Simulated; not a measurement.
# O4K2, PBE0: a self-consistent calculation at fixed positions

Program: an electronic-structure code (development build), plane waves with its own PAW datasets. The cell is strained, with displaced atoms. It was generated, and needn't be a real material.

## Input

Lengths are in Å, energies in eV and positions fractional. Keys for the starting density, mixing and convergence are left out.

```yaml
crystal:
  lattice:
    - [-2.832885, -0.035669, 3.356569]
    - [2.855631, -0.043219, 3.375937]
    - [-0.007549, 5.818744, -0.067171]
  atoms:
    - { symbol: O, position: [0.102117, 0.098114, 0.997558] }
    - { symbol: O, position: [0.604977, 0.593361, 0.506769] }
    - { symbol: O, position: [0.40866, 0.412547, 0.497221] }
    - { symbol: O, position: [0.905655, 0.909528, 0.998207] }
    - { symbol: K, position: [0.005773, 0.004222, 0.50024] }
    - { symbol: K, position: [0.499535, 0.49286, 0.004328] }
kpoints:
  mp_grid: { grid: [3, 3, 2], shift: [0, 0, 0] }
magnetization:
  spin_polarized: false
scf:
  occupations: { method: fermi_dirac }
hamiltonian:
  pseudopotentials: { kind: paw }
  xc: pbe0
basis:
  ecutwfc: 420
```

## Result

The hybrid ran on the mesh above. Its free energy and density were then corrected to a 4×4×3 mesh, by adding the change that a PBE run showed between the two meshes.

- Free energy: -5339.8156 eV per cell, -889.9693 eV per atom (its zero depends on the PAW datasets)
- Valence electrons: 42
- k-points at the start of the run: 10
- Spin: not polarised

Electrons near each atom are the smooth valence density's integral over a sphere (radii in Å: O 0.95, K 1.40). The spheres may overlap, only waves up to 11 Å⁻¹ are summed, and the values aren't ionic charges.

| Atom | Electrons |
|---|---|
| O 1 | 5.85 |
| O 2 | 5.90 |
| O 3 | 5.91 |
| O 4 | 5.84 |
| K 5 | 7.82 |
| K 6 | 7.82 |

Long-wave Fourier components of the smooth valence density, as the integral over the cell of the density times exp(-iG·r), in electrons:

| h k l | d, Å | Re | Im |
|---|---|---|---|
| 0 0 1 | 5.817 | 0.03 | 0.10 |
| 0 1 0 | 4.359 | -0.13 | -0.51 |
| 1 0 0 | 4.330 | 0.02 | -0.10 |
| 0 1 -1 | 3.517 | 4.57 | -0.61 |
| 1 0 -1 | 3.496 | 4.16 | -0.51 |
| 0 1 1 | 3.460 | 4.26 | -0.27 |
| 1 0 1 | 3.452 | 3.83 | -0.15 |
| 1 1 0 | 3.365 | 17.4 | -0.43 |
| 1 1 -1 | 2.943 | -0.47 | 0.66 |
| 0 0 2 | 2.909 | 26.5 | -0.27 |
| 1 1 1 | 2.884 | 0.10 | 0.51 |
| 1 -1 0 | 2.844 | 26.6 | -0.46 |
| 1 -1 1 | 2.558 | 0.02 | 0.13 |
| 1 -1 -1 | 2.553 | -0.02 | -0.04 |

This state isn't known to be the ground state.
